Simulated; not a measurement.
# Br2, a composed functional: a self-consistent calculation at fixed positions

Program: an electronic-structure code (development build), plane waves with its own PAW datasets. The system is an isolated atom, molecule or cluster in a periodic box.

## Input

Lengths are in Å, energies in eV and positions fractional. Keys for the starting density, mixing and convergence are left out.

```yaml
crystal:
  lattice:
    - [13.554382, 0.0, 0.0]
    - [0.0, 8.975563, 0.0]
    - [0.0, 0.0, 12.562372]
  atoms:
    - { symbol: Br, position: [0.005767, 0.922519, 0.869751] }
    - { symbol: Br, position: [0.190059, 0.001172, 0.757423] }
kpoints:
  mp_grid: { grid: [1, 1, 1], shift: [0.0, 0.0, 0.0] }
magnetization:
  spin_polarized: false
scf:
  occupations: { method: fermi_dirac }
  lower_state_search: "off"
hamiltonian:
  pseudopotentials: { kind: paw }
  xc: { exchange: r2scan, correlation: pbe }
basis:
  ecutwfc: 500
```

## Result

- Free energy: -5582.9994 eV per cell, -2791.4997 eV per atom (its zero depends on the PAW datasets)
- Energy extrapolated to zero smearing: -5582.9753 eV per cell
- Valence electrons: 14
- k-points at the start of the run: 1
- Spin: not polarised

Electrons near each atom are the smooth valence density's integral over a sphere (radii in Å: Br 1.40). The spheres may overlap, only waves up to 11 Å⁻¹ are summed, and the values aren't ionic charges.

| Atom | Electrons |
|---|---|
| Br 1 | 5.75 |
| Br 2 | 5.75 |

Long-wave Fourier components of the smooth valence density, as its integral over the cell times exp(-iG·r), in electrons:

| h k l | d, Å | Re | Im |
|---|---|---|---|
| 1 0 0 | 13.554 | 9.19 | -6.50 |
| 0 0 1 | 12.562 | 4.85 | 11.5 |
| 1 0 1 | 9.214 | 10.5 | 6.50 |
| 1 0 -1 | 9.214 | -1.65 | -7.51 |
| 0 1 0 | 8.976 | 11.8 | 2.89 |
| 1 1 0 | 7.484 | 7.67 | -3.03 |
| 1 -1 0 | 7.484 | 7.44 | -8.56 |
| 0 1 1 | 7.303 | 1.88 | 11.7 |
| 0 1 -1 | 7.303 | 5.90 | -7.93 |
| 2 0 0 | 6.777 | 1.61 | -4.54 |
| 1 1 1 | 6.429 | 7.09 | 7.23 |
| 1 1 -1 | 6.429 | 0.11 | -4.50 |
| 1 -1 1 | 6.429 | 10.8 | 3.52 |
| 1 -1 -1 | 6.429 | -3.90 | -7.96 |

This state isn't known to be the ground state.
